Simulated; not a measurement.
# Sr2Ni2O4, PBE: a self-consistent calculation at fixed positions

Program: an electronic-structure code (development build), plane waves with its own PAW datasets. The cell matches entry 2002309 of the Crystallography Open Database, at 1.027 times its volume per atom.

## Input

Lengths are in Å, energies in eV and positions fractional. Keys for the starting density, mixing and convergence are left out.

```yaml
crystal:
  lattice:
    - [3.612782, 0.0, 0.0]
    - [1.806391, -8.253607, 0.0]
    - [0.0, 0.0, -3.949746]
  atoms:
    - { symbol: Sr, position: [0.331, 0.338, 0.75] }
    - { symbol: Sr, position: [0.669, 0.662, 0.25] }
    - { symbol: Ni, position: [0.061, 0.878, 0.75] }
    - { symbol: Ni, position: [0.939, 0.122, 0.25] }
    - { symbol: O, position: [0.945, 0.11, 0.75] }
    - { symbol: O, position: [0.055, 0.89, 0.25] }
    - { symbol: O, position: [0.181, 0.638, 0.75] }
    - { symbol: O, position: [0.819, 0.362, 0.25] }
kpoints:
  mp_grid: { grid: [5, 2, 5], shift: [0.0, 0.0, 0.5] }
magnetization:
  spin_polarized: false
scf:
  occupations: { method: methfessel_paxton, width: 0.0155 }
  lower_state_search: "off"
hamiltonian:
  pseudopotentials: { kind: paw }
  xc: pbe
basis:
  ecutwfc: 420
```

## Result

- Free energy: -21041.6088 eV per cell, -2630.2011 eV per atom (its zero depends on the PAW datasets)
- Energy extrapolated to zero smearing: -21041.6088 eV per cell
- Valence electrons: 80
- k-points at the start of the run: 18
- Spin: not polarised

Electrons near each atom are the smooth valence density's integral over a sphere (radii in Å: Sr 1.40, Ni 1.38, O 0.95). The spheres may overlap, only waves up to 11 Å⁻¹ are summed, and the values aren't ionic charges.

| Atom | Electrons |
|---|---|
| Sr 1 | 8.13 |
| Sr 2 | 8.13 |
| Ni 3 | 17.94 |
| Ni 4 | 17.94 |
| O 5 | 5.65 |
| O 6 | 5.65 |
| O 7 | 5.61 |
| O 8 | 5.61 |

Long-wave Fourier components of the smooth valence density, as its integral over the cell times exp(-iG·r), in electrons:

| h k l | d, Å | Re | Im |
|---|---|---|---|
| 0 1 0 | 8.254 | 16.9 | 0.00 |
| 0 2 0 | 4.127 | -4.32 | 0.00 |
| 0 1 1 | 3.563 | -12.0 | 0.00 |
| 0 1 -1 | 3.563 | 12.0 | 0.00 |
| 1 0 0 | 3.529 | 34.6 | 0.00 |
| 1 1 0 | 3.529 | 34.6 | 0.00 |
| 1 2 0 | 3.020 | 16.1 | 0.00 |
| 1 -1 0 | 3.020 | 16.1 | 0.00 |
| 0 2 1 | 2.853 | -17.1 | 0.00 |
| 0 2 -1 | 2.853 | 17.1 | 0.00 |
| 0 3 0 | 2.751 | -5.67 | 0.00 |
| 1 0 1 | 2.632 | 21.0 | 0.00 |
| 1 0 -1 | 2.632 | -21.0 | 0.00 |
| 1 1 1 | 2.632 | -21.0 | 0.00 |

This state isn't known to be the ground state.
